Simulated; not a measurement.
# PbCa3Ag, HSE06: a self-consistent calculation at fixed positions

Program: an electronic-structure code (development build), plane waves with its own PAW datasets. The cell is a known structure type with other elements put in, at an estimated volume. It was generated, and needn't be a real material.

## Input

Lengths are in Å, energies in eV and positions fractional. Keys for the starting density, mixing and convergence are left out.

```yaml
crystal:
  lattice:
    - [4.943089, 0.0, 0.0]
    - [0.0, 4.943089, 0.0]
    - [0.0, 0.0, 4.943089]
  atoms:
    - { symbol: Pb, position: [0.5, 0.5, 0.5] }
    - { symbol: Ca, position: [0.5, 0.0, 0.0] }
    - { symbol: Ca, position: [0.0, 0.5, 0.0] }
    - { symbol: Ca, position: [0.0, 0.0, 0.5] }
    - { symbol: Ag, position: [0.0, 0.0, 0.0] }
kpoints:
  mp_grid: { grid: [2, 2, 2], shift: [0, 0, 0] }
magnetization:
  spin_polarized: false
scf:
  occupations: { method: fermi_dirac }
hamiltonian:
  pseudopotentials: { kind: paw }
  xc: hse06
basis:
  ecutwfc: 420
```

## Result

The hybrid ran on the mesh above. Its free energy and density were then corrected to a 4×4×4 mesh, by adding the change that a PBE run showed between the two meshes.

- Free energy: -24954.3726 eV per cell, -4990.8745 eV per atom (its zero depends on the PAW datasets)
- Valence electrons: 63
- k-points at the start of the run: 4
- Spin: not polarised

Electrons near each atom are the smooth valence density's integral over a sphere (radii in Å: Pb 1.40, Ca 1.40, Ag 1.40). The spheres may overlap, only waves up to 11 Å⁻¹ are summed, and the values aren't ionic charges.

| Atom | Electrons |
|---|---|
| Pb 1 | 12.13 |
| Ca 2 | 8.73 |
| Ca 3 | 8.73 |
| Ca 4 | 8.73 |
| Ag 5 | 18.72 |

Long-wave Fourier components of the smooth valence density, as its integral over the cell times exp(-iG·r), in electrons:

| h k l | d, Å | Re | Im |
|---|---|---|---|
| 0 0 1 | 4.943 | 12.9 | 0.00 |
| 0 1 0 | 4.943 | 12.9 | 0.00 |
| 1 0 0 | 4.943 | 12.9 | 0.00 |
| 0 1 1 | 3.495 | 16.4 | 0.00 |
| 0 1 -1 | 3.495 | 16.4 | 0.00 |
| 1 0 1 | 3.495 | 16.4 | 0.00 |
| 1 0 -1 | 3.495 | 16.4 | 0.00 |
| 1 1 0 | 3.495 | 16.4 | 0.00 |
| 1 -1 0 | 3.495 | 16.4 | 0.00 |
| 1 1 1 | 2.854 | -11.0 | 0.00 |
| 1 1 -1 | 2.854 | -11.0 | 0.00 |
| 1 -1 1 | 2.854 | -11.0 | 0.00 |
| 1 -1 -1 | 2.854 | -11.0 | 0.00 |
| 0 0 2 | 2.471 | 30.5 | 0.00 |

This state isn't known to be the ground state.
